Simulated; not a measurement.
# Pr2Te8K2, PBE: a self-consistent calculation at fixed positions

Program: an electronic-structure code (development build), plane waves with its own PAW datasets. The cell is strained, with displaced atoms. It was generated, and needn't be a real material.

## Input

Lengths are in Å, energies in eV and positions fractional. Keys for the starting density, mixing and convergence are left out.

```yaml
crystal:
  lattice:
    - [6.76317, 0.008871, 0.057192]
    - [0.008871, 6.821824, -0.004322]
    - [0.072289, -0.005462, 8.53792]
  atoms:
    - { symbol: Pr, position: [0.253179, 0.190833, 0.530234] }
    - { symbol: Pr, position: [0.737122, 0.718522, 0.492023] }
    - { symbol: Te, position: [0.62134, 0.050701, 0.265178] }
    - { symbol: Te, position: [0.422222, 0.644274, 0.280712] }
    - { symbol: Te, position: [0.909265, 0.336764, 0.297337] }
    - { symbol: Te, position: [0.094309, 0.900745, 0.333044] }
    - { symbol: Te, position: [0.619284, 0.410756, 0.716863] }
    - { symbol: Te, position: [0.405996, 0.871059, 0.713505] }
    - { symbol: Te, position: [0.899712, 0.112814, 0.737865] }
    - { symbol: Te, position: [0.073698, 0.609016, 0.711981] }
    - { symbol: K, position: [0.22194, 0.239145, 0.028037] }
    - { symbol: K, position: [0.754152, 0.772495, 0.981169] }
kpoints:
  mp_grid: { grid: [3, 3, 2], shift: [0.5, 0.0, 0.0] }
magnetization:
  spin_polarized: false
scf:
  occupations: { method: fermi_dirac }
  lower_state_search: "off"
hamiltonian:
  pseudopotentials: { kind: paw }
  xc: pbe
basis:
  ecutwfc: 420
```

## Result

- Free energy: -72792.1268 eV per cell, -6066.0106 eV per atom (its zero depends on the PAW datasets)
- Energy extrapolated to zero smearing: -72791.6728 eV per cell
- Valence electrons: 172
- k-points at the start of the run: 10
- Spin: not polarised

Electrons near each atom are the smooth valence density's integral over a sphere (radii in Å: Pr 1.40, Te 1.40, K 1.40). The spheres may overlap, only waves up to 11 Å⁻¹ are summed, and the values aren't ionic charges.

| Atom | Electrons |
|---|---|
| Pr 1 | 10.51 |
| Pr 2 | 10.55 |
| Te 3 | 14.16 |
| Te 4 | 14.17 |
| Te 5 | 14.16 |
| Te 6 | 14.23 |
| Te 7 | 14.16 |
| Te 8 | 14.20 |
| Te 9 | 14.16 |
| Te 10 | 14.11 |
| K 11 | 7.85 |
| K 12 | 7.89 |

Long-wave Fourier components of the smooth valence density, as its integral over the cell times exp(-iG·r), in electrons:

| h k l | d, Å | Re | Im |
|---|---|---|---|
| 0 0 1 | 8.537 | -33.7 | 2.91 |
| 0 1 0 | 6.822 | 9.84 | 5.88 |
| 1 0 0 | 6.762 | 3.42 | 6.80 |
| 1 0 1 | 5.345 | -2.38 | 5.17 |
| 0 1 -1 | 5.333 | -1.19 | 3.61 |
| 0 1 1 | 5.326 | -1.11 | -13.3 |
| 1 0 -1 | 5.258 | -2.29 | -0.06 |
| 1 1 0 | 4.809 | 5.92 | -16.8 |
| 1 -1 0 | 4.796 | -3.99 | 8.79 |
| 0 0 2 | 4.269 | -54.8 | 3.45 |
| 1 1 1 | 4.210 | -7.74 | 8.62 |
| 1 -1 1 | 4.205 | 15.6 | 7.38 |
| 1 1 -1 | 4.170 | -5.03 | 8.31 |
| 1 -1 -1 | 4.159 | -8.75 | 9.15 |

This state isn't known to be the ground state.
